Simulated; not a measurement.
# CdK4P2, PBE: a self-consistent calculation at fixed positions

Program: an electronic-structure code (development build), plane waves with its own PAW datasets. The cell is a known structure type with other elements put in, at an estimated volume. It was generated, and needn't be a real material.

## Input

Lengths are in Å, energies in eV and positions fractional. Keys for the starting density, mixing and convergence are left out.

```yaml
crystal:
  lattice:
    - [3.178581, 5.505463, 0.0]
    - [-3.178581, 5.505463, 0.0]
    - [-3.178581, 1.83515, 10.065229]
  atoms:
    - { symbol: Cd, position: [0.0, 0.0, 0.0] }
    - { symbol: K, position: [0.3921, 0.2158, 0.1763] }
    - { symbol: K, position: [0.6079, 0.7842, 0.8237] }
    - { symbol: P, position: [0.0884, 0.8232, 0.2652] }
    - { symbol: P, position: [0.9116, 0.1768, 0.7348] }
    - { symbol: K, position: [0.208, 0.584, 0.624] }
    - { symbol: K, position: [0.792, 0.416, 0.376] }
kpoints:
  mp_grid: { grid: [4, 4, 2], shift: [0.0, 0.5, 0.5] }
magnetization:
  spin_polarized: false
scf:
  occupations: { method: fermi_dirac }
  lower_state_search: "off"
hamiltonian:
  pseudopotentials: { kind: paw }
  xc: pbe
basis:
  ecutwfc: 420
```

## Result

- Free energy: -15918.3884 eV per cell, -2274.0555 eV per atom (its zero depends on the PAW datasets)
- Energy extrapolated to zero smearing: -15918.3827 eV per cell
- Valence electrons: 66
- k-points at the start of the run: 10
- Spin: not polarised

Electrons near each atom are the smooth valence density's integral over a sphere (radii in Å: Cd 1.40, K 1.40, P 1.39). The spheres may overlap, only waves up to 11 Å⁻¹ are summed, and the values aren't ionic charges.

| Atom | Electrons |
|---|---|
| Cd 1 | 18.65 |
| K 2 | 7.79 |
| K 3 | 7.79 |
| P 4 | 4.11 |
| P 5 | 4.11 |
| K 6 | 7.79 |
| K 7 | 7.79 |

Long-wave Fourier components of the smooth valence density, as its integral over the cell times exp(-iG·r), in electrons:

| h k l | d, Å | Re | Im |
|---|---|---|---|
| 0 0 1 | 10.065 | 13.9 | 0.00 |
| 0 1 1 | 5.416 | 16.8 | 0.00 |
| 1 0 0 | 5.416 | 16.8 | 0.00 |
| 1 1 0 | 5.416 | 16.8 | 0.00 |
| 0 1 0 | 5.172 | 11.5 | 0.00 |
| 1 0 -1 | 5.172 | 11.5 | 0.00 |
| 1 1 1 | 5.172 | 11.5 | 0.00 |
| 0 0 2 | 5.033 | 1.17 | 0.00 |
| 0 1 2 | 4.448 | 6.85 | 0.00 |
| 1 0 1 | 4.448 | 6.85 | 0.00 |
| 1 1 -1 | 4.448 | 6.85 | 0.00 |
| 0 1 -1 | 4.069 | 34.5 | 0.00 |
| 1 0 -2 | 4.069 | 34.4 | 0.00 |
| 1 1 2 | 4.069 | 34.4 | 0.00 |

This state isn't known to be the ground state.
